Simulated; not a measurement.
# Pb3O8V2, r2SCAN: a self-consistent calculation at fixed positions

Program: an electronic-structure code (development build), plane waves with its own PAW datasets. The cell matches entry 1534194 of the Crystallography Open Database, at 1.034 times its volume per atom.

## Input

Lengths are in Å, energies in eV and positions fractional. Keys for the starting density, mixing and convergence are left out.

```yaml
crystal:
  lattice:
    - [7.73670509, 0.0, 0.0]
    - [5.3714477, 5.56813194, 0.0]
    - [5.3714477, 2.28170097, 5.07916206]
  atoms:
    - { symbol: Pb, position: [0.0, 0.0, 0.0] }
    - { symbol: O, position: [0.335, 0.335, 0.335] }
    - { symbol: O, position: [0.665, 0.665, 0.665] }
    - { symbol: O, position: [0.282, 0.282, 0.75] }
    - { symbol: O, position: [0.75, 0.282, 0.282] }
    - { symbol: O, position: [0.282, 0.75, 0.282] }
    - { symbol: O, position: [0.718, 0.718, 0.25] }
    - { symbol: O, position: [0.718, 0.25, 0.718] }
    - { symbol: O, position: [0.25, 0.718, 0.718] }
    - { symbol: Pb, position: [0.208, 0.208, 0.208] }
    - { symbol: Pb, position: [0.792, 0.792, 0.792] }
    - { symbol: V, position: [0.412, 0.412, 0.412] }
    - { symbol: V, position: [0.588, 0.588, 0.588] }
kpoints:
  mp_grid: { grid: [4, 4, 4], shift: [0.0, 0.0, 0.0] }
magnetization:
  spin_polarized: false
scf:
  occupations: { method: methfessel_paxton, width: 0.0182 }
  lower_state_search: "off"
hamiltonian:
  pseudopotentials: { kind: paw }
  xc: r2scan
basis:
  ecutwfc: 500
```

## Result

- Free energy: -46149.3640 eV per cell, -3549.9511 eV per atom (its zero depends on the PAW datasets)
- Energy extrapolated to zero smearing: -46149.3640 eV per cell
- Valence electrons: 116
- k-points at the start of the run: 13
- Spin: not polarised

Electrons near each atom are the smooth valence density's integral over a sphere (radii in Å: Pb 1.40, O 0.95, V 1.40). The spheres may overlap, only waves up to 11 Å⁻¹ are summed, and the values aren't ionic charges.

| Atom | Electrons |
|---|---|
| Pb 1 | 11.59 |
| O 2 | 5.80 |
| O 3 | 5.80 |
| O 4 | 5.68 |
| O 5 | 5.68 |
| O 6 | 5.68 |
| O 7 | 5.68 |
| O 8 | 5.68 |
| O 9 | 5.68 |
| Pb 10 | 11.61 |
| Pb 11 | 11.61 |
| V 12 | 15.21 |
| V 13 | 15.21 |

Long-wave Fourier components of the smooth valence density, as its integral over the cell times exp(-iG·r), in electrons:

| h k l | d, Å | Re | Im |
|---|---|---|---|
| 1 1 1 | 6.903 | -5.11 | 0.00 |
| 0 0 1 | 5.079 | -11.9 | 0.00 |
| 0 1 0 | 5.079 | -11.9 | 0.00 |
| 1 0 0 | 5.079 | -11.9 | 0.00 |
| 1 0 1 | 4.675 | 7.90 | 0.00 |
| 0 1 1 | 4.675 | 7.90 | 0.00 |
| 1 1 0 | 4.675 | 7.90 | 0.00 |
| 1 1 2 | 3.683 | -6.35 | 0.00 |
| 2 1 1 | 3.683 | -6.35 | 0.00 |
| 1 2 1 | 3.683 | -6.35 | 0.00 |
| 2 2 2 | 3.452 | -19.6 | 0.00 |
| 2 1 2 | 3.249 | 31.1 | 0.00 |
| 2 2 1 | 3.249 | 31.1 | 0.00 |
| 1 2 2 | 3.249 | 31.1 | 0.00 |

This state isn't known to be the ground state.
